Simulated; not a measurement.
# Sb2Rb2Br2S4, a composed functional: a self-consistent calculation at fixed positions

Program: an electronic-structure code (development build), plane waves with its own PAW datasets. The cell is a known structure type with other elements put in, at an estimated volume. It was generated, and needn't be a real material.

## Input

Lengths are in Å, energies in eV and positions fractional. Keys for the starting density, mixing and convergence are left out.

```yaml
crystal:
  lattice:
    - [0.0, 4.123464, 0.0]
    - [6.785726, -2.061732, 0.0]
    - [0.196313, 0.0, -10.13211]
  atoms:
    - { symbol: Sb, position: [0.28673, 0.57346, 0.31185] }
    - { symbol: Sb, position: [0.71327, 0.42654, 0.68815] }
    - { symbol: Rb, position: [0.0, 0.0, 0.0] }
    - { symbol: Rb, position: [0.0, 0.0, 0.5] }
    - { symbol: Br, position: [0.36487, 0.72974, 0.92411] }
    - { symbol: Br, position: [0.63513, 0.27026, 0.07589] }
    - { symbol: S, position: [0.35424, 0.70848, 0.54971] }
    - { symbol: S, position: [0.64576, 0.29152, 0.45029] }
    - { symbol: S, position: [0.91539, 0.83078, 0.25877] }
    - { symbol: S, position: [0.08461, 0.16922, 0.74123] }
kpoints:
  mp_grid: { grid: [5, 3, 2], shift: [0.5, 0.5, 0.0] }
magnetization:
  spin_polarized: false
scf:
  occupations: { method: methfessel_paxton, width: 0.1297 }
  lower_state_search: "off"
hamiltonian:
  pseudopotentials: { kind: paw }
  xc: { exchange: { rpbe: 0.41, pbe: 0.59 }, correlation: pbe }
basis:
  ecutwfc: 420
```

## Result

- Free energy: -28703.0777 eV per cell, -2870.3078 eV per atom (its zero depends on the PAW datasets)
- Energy extrapolated to zero smearing: -28703.0782 eV per cell
- Valence electrons: 86
- k-points at the start of the run: 16
- Spin: not polarised

Electrons near each atom are the smooth valence density's integral over a sphere (radii in Å: Sb 1.40, Rb 1.40, Br 1.40, S 1.32). The spheres may overlap, only waves up to 11 Å⁻¹ are summed, and the values aren't ionic charges.

| Atom | Electrons |
|---|---|
| Sb 1 | 12.75 |
| Sb 2 | 12.75 |
| Rb 3 | 7.66 |
| Rb 4 | 7.66 |
| Br 5 | 6.04 |
| Br 6 | 6.04 |
| S 7 | 5.20 |
| S 8 | 5.20 |
| S 9 | 5.17 |
| S 10 | 5.17 |

Long-wave Fourier components of the smooth valence density, as its integral over the cell times exp(-iG·r), in electrons:

| h k l | d, Å | Re | Im |
|---|---|---|---|
| 0 0 1 | 10.132 | -10.3 | 0.00 |
| 0 1 0 | 6.785 | -7.63 | 0.00 |
| 0 1 1 | 5.689 | 19.9 | 0.00 |
| 0 1 -1 | 5.588 | -1.34 | 0.00 |
| 0 0 2 | 5.066 | 0.84 | 0.00 |
| 0 1 2 | 4.098 | 8.87 | 0.00 |
| 0 1 -2 | 4.022 | 29.1 | 0.00 |
| 1 0 0 | 3.945 | 2.58 | 0.00 |
| 1 -1 0 | 3.945 | 2.58 | 0.00 |
| 1 0 1 | 3.683 | -9.42 | 0.00 |
| 1 -1 -1 | 3.683 | -9.42 | 0.00 |
| 1 0 -1 | 3.669 | 11.1 | 0.00 |
| 1 -1 1 | 3.669 | 11.1 | 0.00 |
| 0 2 0 | 3.392 | 5.64 | 0.00 |

This state isn't known to be the ground state.
